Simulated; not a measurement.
# O6Rb2PbMg, PBE: a self-consistent calculation at fixed positions

Program: an electronic-structure code (development build), plane waves with its own PAW datasets. The cell is a known structure type with other elements put in, then strained and with its atoms displaced. It was generated, and needn't be a real material.

## Input

Lengths are in Å, energies in eV and positions fractional. Keys for the starting density, mixing and convergence are left out.

```yaml
crystal:
  lattice:
    - [0.106522, 4.21604, 4.052443]
    - [4.22651, 0.045649, 4.113316]
    - [4.390587, 4.44099, -0.118428]
  atoms:
    - { symbol: O, position: [0.741855, 0.27538, 0.254373] }
    - { symbol: O, position: [0.250643, 0.745155, 0.264858] }
    - { symbol: O, position: [0.261281, 0.744732, 0.726411] }
    - { symbol: O, position: [0.749985, 0.250544, 0.725353] }
    - { symbol: O, position: [0.277654, 0.251322, 0.732651] }
    - { symbol: O, position: [0.731325, 0.747657, 0.252587] }
    - { symbol: Rb, position: [0.250514, 0.243101, 0.255679] }
    - { symbol: Rb, position: [0.754992, 0.758226, 0.746869] }
    - { symbol: Pb, position: [0.500589, 0.50578, 0.498804] }
    - { symbol: Mg, position: [0.001454, 0.005282, 0.986064] }
kpoints:
  mp_grid: { grid: [4, 4, 4], shift: [0.5, 0.0, 0.5] }
magnetization:
  spin_polarized: false
scf:
  occupations: { method: fermi_dirac }
  lower_state_search: "off"
hamiltonian:
  pseudopotentials: { kind: paw }
  xc: pbe
basis:
  ecutwfc: 420
```

## Result

- Free energy: -23761.1355 eV per cell, -2376.1135 eV per atom (its zero depends on the PAW datasets)
- Energy extrapolated to zero smearing: -23760.9349 eV per cell
- Valence electrons: 78
- k-points at the start of the run: 32
- Spin: not polarised

Electrons near each atom are the smooth valence density's integral over a sphere (radii in Å: O 0.95, Rb 1.40, Pb 1.40, Mg 1.40). The spheres may overlap, only waves up to 11 Å⁻¹ are summed, and the values aren't ionic charges.

| Atom | Electrons |
|---|---|
| O 1 | 5.51 |
| O 2 | 5.49 |
| O 3 | 5.56 |
| O 4 | 5.52 |
| O 5 | 5.56 |
| O 6 | 5.57 |
| Rb 7 | 7.52 |
| Rb 8 | 7.52 |
| Pb 9 | 12.90 |
| Mg 10 | 9.01 |

Long-wave Fourier components of the smooth valence density, as its integral over the cell times exp(-iG·r), in electrons:

| h k l | d, Å | Re | Im |
|---|---|---|---|
| 0 0 1 | 5.080 | -5.67 | 0.55 |
| 1 1 1 | 4.893 | -6.15 | 0.70 |
| 0 1 0 | 4.830 | -2.84 | 0.17 |
| 1 0 0 | 4.738 | -4.12 | 0.00 |
| 1 0 1 | 4.296 | 16.4 | 1.39 |
| 0 1 1 | 4.249 | 16.4 | 1.32 |
| 1 1 0 | 4.139 | 16.3 | -0.85 |
| 1 1 2 | 3.120 | 14.8 | -0.02 |
| 0 1 -1 | 3.045 | 14.0 | -1.72 |
| 1 0 -1 | 2.982 | 14.0 | 0.13 |
| 1 2 1 | 2.948 | 13.8 | 0.24 |
| 1 -1 0 | 2.930 | 13.5 | -0.30 |
| 2 1 1 | 2.920 | 13.7 | -0.87 |
| 1 0 2 | 2.660 | 1.58 | 1.05 |

This state isn't known to be the ground state.
